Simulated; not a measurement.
# HNa3, r2SCAN: a self-consistent calculation at fixed positions

Program: an electronic-structure code (development build), plane waves with its own PAW datasets. The cell is a known structure type with other elements put in, then strained and with its atoms displaced. It was generated, and needn't be a real material.

## Input

Lengths are in Å, energies in eV and positions fractional. Keys for the starting density, mixing and convergence are left out.

```yaml
crystal:
  lattice:
    - [1.925992, 3.416822, -0.018669]
    - [-1.900943, 3.40236, -0.031059]
    - [0.007997, -2.310936, 5.082421]
  atoms:
    - { symbol: H, position: [0.579369, 0.454277, 0.509206] }
    - { symbol: Na, position: [0.427544, 0.392099, 0.244166] }
    - { symbol: Na, position: [0.621854, 0.550722, 0.770521] }
    - { symbol: Na, position: [0.977199, 0.030767, 0.003878] }
kpoints:
  mp_grid: { grid: [6, 6, 4], shift: [0.0, 0.0, 0.5] }
magnetization:
  spin_polarized: false
scf:
  occupations: { method: cold, width: 0.1626 }
  lower_state_search: "off"
hamiltonian:
  pseudopotentials: { kind: paw }
  xc: r2scan
basis:
  ecutwfc: 500
```

## Result

- Free energy: -4475.0127 eV per cell, -1118.7532 eV per atom (its zero depends on the PAW datasets)
- Energy extrapolated to zero smearing: -4475.0101 eV per cell
- Valence electrons: 28
- k-points at the start of the run: 72
- Spin: not polarised

Electrons near each atom are the smooth valence density's integral over a sphere (radii in Å: H 0.66, Na 1.40). The spheres may overlap, only waves up to 11 Å⁻¹ are summed, and the values aren't ionic charges.

| Atom | Electrons |
|---|---|
| H 1 | 0.82 |
| Na 2 | 8.94 |
| Na 3 | 8.98 |
| Na 4 | 8.49 |

Long-wave Fourier components of the smooth valence density, as its integral over the cell times exp(-iG·r), in electrons:

| h k l | d, Å | Re | Im |
|---|---|---|---|
| 0 0 1 | 5.065 | 8.13 | -0.20 |
| 1 1 -1 | 3.337 | -5.89 | -0.84 |
| 1 0 0 | 3.268 | -5.23 | 3.15 |
| 0 1 0 | 3.241 | -6.08 | -3.69 |
| 1 1 0 | 3.093 | 13.4 | -0.39 |
| 1 0 -1 | 3.065 | 14.0 | -0.08 |
| 0 1 -1 | 3.062 | 12.6 | 0.44 |
| 1 1 -2 | 2.556 | -0.23 | -0.95 |
| 0 0 2 | 2.533 | -4.93 | 0.72 |
| 1 0 1 | 2.510 | -0.94 | 1.84 |
| 0 1 1 | 2.487 | 0.06 | -2.00 |
| 0 1 -2 | 2.258 | 15.6 | 1.83 |
| 1 1 1 | 2.252 | 15.8 | -0.47 |
| 1 0 -2 | 2.252 | 15.4 | 0.72 |

This state isn't known to be the ground state.
